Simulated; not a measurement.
# K2PrF6Mn, PBE: a self-consistent calculation at fixed positions

Program: an electronic-structure code (development build), plane waves with its own PAW datasets. The cell is a known structure type with other elements put in, at an estimated volume. It was generated, and needn't be a real material.

## Input

Lengths are in Å, energies in eV and positions fractional. Keys for the starting density, mixing and convergence are left out.

```yaml
crystal:
  lattice:
    - [0.0, 4.3068832, 4.3068832]
    - [4.3068832, 0.0, 4.3068832]
    - [4.3068832, 4.3068832, 0.0]
  atoms:
    - { symbol: K, position: [0.25, 0.25, 0.25] }
    - { symbol: K, position: [0.75, 0.75, 0.75] }
    - { symbol: Pr, position: [0.5, 0.5, 0.5] }
    - { symbol: F, position: [0.76, 0.24, 0.24] }
    - { symbol: F, position: [0.24, 0.76, 0.24] }
    - { symbol: F, position: [0.24, 0.76, 0.76] }
    - { symbol: F, position: [0.76, 0.24, 0.76] }
    - { symbol: F, position: [0.24, 0.24, 0.76] }
    - { symbol: F, position: [0.76, 0.76, 0.24] }
    - { symbol: Mn, position: [0.0, 0.0, 0.0] }
  symmetry: { detect: false, time_reversal: true }
kpoints:
  mp_grid: { grid: [4, 4, 4], shift: [0.0, 0.0, 0.0] }
magnetization:
  spin_polarized: true
scf:
  occupations: { method: fermi_dirac }
  lower_state_search: "off"
hamiltonian:
  pseudopotentials: { kind: paw }
  xc: pbe
basis:
  ecutwfc: 420
```

## Result

- Free energy: -18770.0684 eV per cell, -1877.0068 eV per atom (its zero depends on the PAW datasets)
- Energy extrapolated to zero smearing: -18769.9714 eV per cell
- Valence electrons: 88
- k-points at the start of the run: 36
- Spin: collinear
- Total spin moment of the cell: about 2.4 μB

Electrons near each atom are the smooth valence density's integral over a sphere (radii in Å: K 1.40, Pr 1.40, F 0.96, Mn 1.40). The spheres may overlap, only waves up to 11 Å⁻¹ are summed, and the values aren't ionic charges. The spin moments are the program's own, from other spheres that don't overlap.

| Atom | Electrons | Spin moment, μB |
|---|---|---|
| K 1 | 7.83 | 0.00 |
| K 2 | 7.83 | 0.00 |
| Pr 3 | 10.79 | -2.18 |
| F 4 | 6.74 | 0.04 |
| F 5 | 6.74 | 0.04 |
| F 6 | 6.74 | 0.04 |
| F 7 | 6.74 | 0.04 |
| F 8 | 6.74 | 0.04 |
| F 9 | 6.74 | 0.04 |
| Mn 10 | 14.47 | 3.96 |

Long-wave Fourier components of the smooth valence density, as its integral over the cell times exp(-iG·r), in electrons:

| h k l | d, Å | Re | Im |
|---|---|---|---|
| 0 0 1 | 4.973 | 5.98 | 0.00 |
| 0 1 0 | 4.973 | 5.98 | 0.00 |
| 1 0 0 | 4.973 | 5.98 | 0.00 |
| 1 1 1 | 4.973 | 5.98 | 0.00 |
| 0 1 1 | 4.307 | 20.4 | 0.00 |
| 1 0 1 | 4.307 | 20.4 | 0.00 |
| 1 1 0 | 4.307 | 20.4 | 0.00 |
| 0 1 -1 | 3.045 | 15.7 | 0.00 |
| 1 0 -1 | 3.045 | 15.7 | 0.00 |
| 1 1 2 | 3.045 | 15.7 | 0.00 |
| 1 -1 0 | 3.045 | 15.7 | 0.00 |
| 1 2 1 | 3.045 | 15.7 | 0.00 |
| 2 1 1 | 3.045 | 15.7 | 0.00 |
| 0 1 2 | 2.597 | 4.18 | 0.00 |

This state isn't known to be the ground state. An open f shell has many self-consistent states, and a run often ends in a higher one.
